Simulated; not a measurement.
# Cs2YCl6NaBr, r2SCAN: a self-consistent calculation at fixed positions

Program: an electronic-structure code (development build), plane waves with its own PAW datasets. The cell is a crystal's, with a point defect. It was generated, and needn't be a real material.

## Input

Lengths are in Å, energies in eV and positions fractional. Keys for the starting density, mixing and convergence are left out.

```yaml
crystal:
  lattice:
    - [0.000266, 5.664999, 5.664575]
    - [5.663542, 0.002086, 5.662755]
    - [5.665209, 5.664846, 0.000418]
  atoms:
    - { symbol: Cs, position: [0.2824, 0.270289, 0.203999] }
    - { symbol: Cs, position: [0.746788, 0.718246, 0.793657] }
    - { symbol: "Y", position: [0.015163, 0.974931, 0.964027] }
    - { symbol: Cl, position: [0.767202, 0.214221, 0.261786] }
    - { symbol: Cl, position: [0.237932, 0.734775, 0.249522] }
    - { symbol: Cl, position: [0.226409, 0.750115, 0.776003] }
    - { symbol: Cl, position: [0.777534, 0.220531, 0.734369] }
    - { symbol: Cl, position: [0.273327, 0.238325, 0.762035] }
    - { symbol: Cl, position: [0.785496, 0.75229, 0.23377] }
    - { symbol: Na, position: [0.494056, 0.500321, 0.475353] }
    - { symbol: Br, position: [0.680244, 0.971038, 0.030511] }
kpoints:
  mp_grid: { grid: [3, 3, 3], shift: [0.0, 0.0, 0.0] }
magnetization:
  spin_polarized: false
scf:
  occupations: { method: fermi_dirac, width: 0.0553 }
  lower_state_search: "off"
hamiltonian:
  pseudopotentials: { kind: paw }
  xc: r2scan
basis:
  ecutwfc: 500
```

## Result

- Free energy: -26028.5399 eV per cell, -2366.2309 eV per atom (its zero depends on the PAW datasets)
- Energy extrapolated to zero smearing: -26028.5154 eV per cell
- Valence electrons: 87
- k-points at the start of the run: 14
- Spin: not polarised

Electrons near each atom are the smooth valence density's integral over a sphere (radii in Å: Cs 1.40, Y 1.40, Cl 1.28, Na 1.40, Br 1.40). The spheres may overlap, only waves up to 11 Å⁻¹ are summed, and the values aren't ionic charges.

| Atom | Electrons |
|---|---|
| Cs 1 | 6.69 |
| Cs 2 | 6.68 |
| Y 3 | 9.02 |
| Cl 4 | 6.19 |
| Cl 5 | 6.21 |
| Cl 6 | 6.32 |
| Cl 7 | 6.37 |
| Cl 8 | 6.20 |
| Cl 9 | 6.77 |
| Na 10 | 8.18 |
| Br 11 | 7.16 |

Long-wave Fourier components of the smooth valence density, as its integral over the cell times exp(-iG·r), in electrons:

| h k l | d, Å | Re | Im |
|---|---|---|---|
| 1 1 1 | 6.541 | -1.26 | 5.95 |
| 1 0 0 | 6.541 | 0.39 | 3.95 |
| 0 0 1 | 6.540 | 11.1 | -0.44 |
| 0 1 0 | 6.538 | 6.54 | 2.30 |
| 0 1 1 | 5.664 | 20.1 | 6.61 |
| 1 0 1 | 5.664 | 13.7 | 5.64 |
| 1 1 0 | 5.663 | 12.9 | 10.4 |
| 1 1 2 | 4.006 | 10.9 | 7.50 |
| 2 1 1 | 4.006 | 11.2 | 1.16 |
| 1 0 -1 | 4.005 | 10.4 | -0.89 |
| 1 2 1 | 4.005 | 10.2 | 10.3 |
| 1 -1 0 | 4.004 | 12.5 | 2.04 |
| 0 1 -1 | 4.004 | 16.7 | 1.34 |
| 2 1 2 | 3.416 | -4.23 | -2.52 |

This state isn't known to be the ground state.
